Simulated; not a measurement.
# Ho2, PBE with spin-orbit coupling: a self-consistent calculation at fixed positions

Program: an electronic-structure code (development build), plane waves with its own PAW datasets. The cell is a known structure type with other elements put in, at an estimated volume. It was generated, and needn't be a real material.

## Input

Lengths are in Å, energies in eV and positions fractional. Keys for the starting density, mixing and convergence are left out.

```yaml
crystal:
  lattice:
    - [1.820793, 3.153701, 0.0]
    - [-1.820793, 3.153701, 0.0]
    - [0.0, 0.0, 5.797835]
  atoms:
    - { symbol: Ho, position: [0.33333, 0.33334, 0.25], spin: 4, spin_axis: [0.5, 0.86603, 0.0] }
    - { symbol: Ho, position: [0.66666, 0.66667, 0.75], spin: 4, spin_axis: [0.5, 0.86603, 0.0] }
kpoints:
  mp_grid: { grid: [6, 6, 3], shift: [0.0, 0.0, 0.5] }
magnetization:
  noncollinear: true
  spin_orbit: true
scf:
  occupations: { method: fermi_dirac }
hamiltonian:
  pseudopotentials: { kind: paw_fr }
  xc: pbe
basis:
  ecutwfc: 420
```

## Result

- Free energy: -22664.8878 eV per cell, -11332.4439 eV per atom (its zero depends on the PAW datasets)
- Energy extrapolated to zero smearing: -22664.7702 eV per cell
- Valence electrons: 42
- k-points at the start of the run: 56
- Spin: spinor wavefunctions
- Total spin moment of the cell: about (2.2, 3.8, 5.3) μB

Electrons near each atom are the smooth valence density's integral over a sphere (radii in Å: Ho 1.40). The spheres may overlap, only waves up to 11 Å⁻¹ are summed, and the values aren't ionic charges. The spin moments are the program's own, under a smooth weight round each atom that overlaps its neighbours', so an atom can show some of a neighbour's spin and they needn't add up to the total.

| Atom | Electrons | Spin moment (x, y, z), μB |
|---|---|---|
| Ho 1 | 18.83 | 1.03, 1.79, 2.48 |
| Ho 2 | 18.83 | 1.03, 1.79, 2.48 |

Long-wave Fourier components of the smooth valence density, as its integral over the cell times exp(-iG·r), in electrons:

| h k l | d, Å | Re | Im |
|---|---|---|---|
| 0 1 0 | 3.154 | -13.9 | 0.00 |
| 1 0 0 | 3.154 | -13.9 | 0.00 |
| 1 1 0 | 3.154 | -13.9 | 0.00 |
| 0 0 2 | 2.899 | -26.3 | 0.00 |
| 0 1 1 | 2.770 | -22.1 | 0.00 |
| 0 1 -1 | 2.770 | 22.1 | 0.00 |
| 1 0 1 | 2.770 | -22.1 | 0.00 |
| 1 0 -1 | 2.770 | 22.1 | 0.00 |
| 1 1 1 | 2.770 | 22.1 | 0.00 |
| 1 1 -1 | 2.770 | -22.1 | 0.00 |
| 0 1 2 | 2.134 | 10.2 | 0.00 |
| 0 1 -2 | 2.134 | 10.2 | 0.00 |
| 1 0 2 | 2.134 | 10.2 | 0.00 |
| 1 0 -2 | 2.134 | 10.2 | 0.00 |

A later search on this cell and these settings reached a state 1.9 meV per atom lower, so the state above isn't the ground state. An open f shell has many self-consistent states, and a run often ends in a higher one.
